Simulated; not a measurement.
# Ni4Sb4Se4, PBE: a self-consistent calculation at fixed positions

Program: an electronic-structure code (development build), plane waves with its own PAW datasets. The cell is strained, with displaced atoms. It was generated, and needn't be a real material.

## Input

Lengths are in Å, energies in eV and positions fractional. Keys for the starting density, mixing and convergence are left out.

```yaml
crystal:
  lattice:
    - [6.010899, 0.087586, 0.026087]
    - [0.087586, 6.184528, -0.051735]
    - [0.026087, -0.051735, 6.165804]
  atoms:
    - { symbol: Ni, position: [0.999627, 0.97808, 0.95443] }
    - { symbol: Ni, position: [0.532477, 0.006932, 0.474855] }
    - { symbol: Ni, position: [0.49892, 0.501642, 0.013757] }
    - { symbol: Ni, position: [0.010817, 0.494705, 0.511176] }
    - { symbol: Sb, position: [0.639751, 0.630401, 0.6102] }
    - { symbol: Sb, position: [0.850649, 0.377546, 0.116354] }
    - { symbol: Sb, position: [0.157884, 0.867245, 0.366853] }
    - { symbol: Sb, position: [0.369915, 0.151909, 0.884508] }
    - { symbol: Se, position: [0.368667, 0.376383, 0.34598] }
    - { symbol: Se, position: [0.106552, 0.605062, 0.846735] }
    - { symbol: Se, position: [0.877582, 0.134847, 0.645735] }
    - { symbol: Se, position: [0.615182, 0.862884, 0.09555] }
kpoints:
  mp_grid: { grid: [3, 3, 3], shift: [0.0, 0.5, 0.0] }
magnetization:
  spin_polarized: false
scf:
  occupations: { method: fermi_dirac }
  lower_state_search: "off"
hamiltonian:
  pseudopotentials: { kind: paw }
  xc: pbe
basis:
  ecutwfc: 420
```

## Result

- Free energy: -71175.4432 eV per cell, -5931.2869 eV per atom (its zero depends on the PAW datasets)
- Energy extrapolated to zero smearing: -71175.3450 eV per cell
- Valence electrons: 196
- k-points at the start of the run: 14
- Spin: not polarised

Electrons near each atom are the smooth valence density's integral over a sphere (radii in Å: Ni 1.38, Sb 1.40, Se 1.40). The spheres may overlap, only waves up to 11 Å⁻¹ are summed, and the values aren't ionic charges.

| Atom | Electrons |
|---|---|
| Ni 1 | 17.79 |
| Ni 2 | 17.70 |
| Ni 3 | 18.06 |
| Ni 4 | 17.96 |
| Sb 5 | 13.08 |
| Sb 6 | 13.12 |
| Sb 7 | 13.02 |
| Sb 8 | 13.12 |
| Se 9 | 15.12 |
| Se 10 | 15.18 |
| Se 11 | 15.12 |
| Se 12 | 15.10 |

Long-wave Fourier components of the smooth valence density, as its integral over the cell times exp(-iG·r), in electrons:

| h k l | d, Å | Re | Im |
|---|---|---|---|
| 0 1 0 | 6.182 | -4.81 | -0.46 |
| 0 0 1 | 6.165 | 3.32 | 3.68 |
| 1 0 0 | 6.009 | -0.97 | 2.34 |
| 0 1 -1 | 4.403 | -0.13 | -0.02 |
| 1 1 0 | 4.372 | -3.01 | 6.77 |
| 0 1 1 | 4.329 | 0.67 | 5.26 |
| 1 0 1 | 4.322 | -7.33 | 19.6 |
| 1 0 -1 | 4.284 | 0.67 | -18.5 |
| 1 -1 0 | 4.248 | -0.72 | 4.56 |
| 1 1 -1 | 3.576 | 29.0 | -3.26 |
| 1 1 1 | 3.557 | 24.4 | 1.79 |
| 1 -1 1 | 3.528 | 29.4 | -4.74 |
| 1 -1 -1 | 3.469 | 35.0 | -4.72 |
| 0 2 0 | 3.091 | 50.4 | 4.04 |

This state isn't known to be the ground state.
